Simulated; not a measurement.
# Na2O8V2Ca2, r2SCAN: a self-consistent calculation at fixed positions

Program: an electronic-structure code (development build), plane waves with its own PAW datasets. The cell is disordered. It was generated, and needn't be a real material.

## Input

Lengths are in Å, energies in eV and positions fractional. Keys for the starting density, mixing and convergence are left out.

```yaml
crystal:
  lattice:
    - [7.699271, -0.724347, 1.859563]
    - [-0.342498, 4.665409, 1.4725]
    - [-0.000268, 0.536966, 5.598883]
  atoms:
    - { symbol: Na, position: [0.907931, 0.701276, 0.788618] }
    - { symbol: Na, position: [0.187004, 0.292443, 0.527248] }
    - { symbol: O, position: [0.336901, 0.387129, 0.002644] }
    - { symbol: O, position: [0.128697, 0.44996, 0.086174] }
    - { symbol: O, position: [0.892122, 0.218751, 0.780665] }
    - { symbol: O, position: [0.414487, 0.886085, 0.426824] }
    - { symbol: O, position: [0.418505, 0.696222, 0.049768] }
    - { symbol: O, position: [0.204159, 0.758791, 0.604392] }
    - { symbol: O, position: [0.832234, 0.734501, 0.206226] }
    - { symbol: O, position: [0.647921, 0.879727, 0.144881] }
    - { symbol: V, position: [0.582245, 0.325328, 0.139517] }
    - { symbol: V, position: [0.859388, 0.241399, 0.379632] }
    - { symbol: Ca, position: [0.558646, 0.474873, 0.59611] }
    - { symbol: Ca, position: [0.139382, 0.917698, 0.138396] }
kpoints:
  mp_grid: { grid: [3, 4, 4], shift: [0.0, 0.0, 0.5] }
magnetization:
  spin_polarized: false
scf:
  occupations: { method: fermi_dirac, width: 0.0429 }
  lower_state_search: "off"
hamiltonian:
  pseudopotentials: { kind: paw }
  xc: r2scan
basis:
  ecutwfc: 500
```

## Result

- Free energy: -16988.7314 eV per cell, -1213.4808 eV per atom (its zero depends on the PAW datasets)
- Energy extrapolated to zero smearing: -16988.7015 eV per cell
- Valence electrons: 112
- k-points at the start of the run: 24
- Spin: not polarised

Electrons near each atom are the smooth valence density's integral over a sphere (radii in Å: Na 1.40, O 0.95, V 1.40, Ca 1.40). The spheres may overlap, only waves up to 11 Å⁻¹ are summed, and the values aren't ionic charges.

| Atom | Electrons |
|---|---|
| Na 1 | 8.45 |
| Na 2 | 8.37 |
| O 3 | 5.54 |
| O 4 | 5.53 |
| O 5 | 5.47 |
| O 6 | 5.48 |
| O 7 | 5.40 |
| O 8 | 5.49 |
| O 9 | 5.52 |
| O 10 | 5.44 |
| V 11 | 11.84 |
| V 12 | 11.76 |
| Ca 13 | 8.53 |
| Ca 14 | 8.43 |

Long-wave Fourier components of the smooth valence density, as its integral over the cell times exp(-iG·r), in electrons:

| h k l | d, Å | Re | Im |
|---|---|---|---|
| 1 0 0 | 7.609 | 1.55 | 1.23 |
| 0 0 1 | 4.973 | 3.74 | -15.9 |
| 1 0 1 | 4.827 | -0.39 | 8.53 |
| 0 1 0 | 4.434 | -11.5 | -4.68 |
| 0 1 1 | 4.338 | -7.69 | 0.96 |
| 1 -1 0 | 4.195 | 1.17 | 1.09 |
| 1 1 1 | 3.865 | -5.04 | 14.8 |
| 2 0 0 | 3.804 | 0.16 | 1.22 |
| 1 0 -1 | 3.714 | -8.43 | -7.43 |
| 1 -1 -1 | 3.679 | 4.98 | -8.61 |
| 1 1 0 | 3.547 | 11.2 | -0.36 |
| 2 0 1 | 3.537 | -4.62 | -0.30 |
| 2 -1 0 | 3.205 | 0.74 | 1.47 |
| 2 1 1 | 2.945 | -10.3 | -14.3 |

This state isn't known to be the ground state.
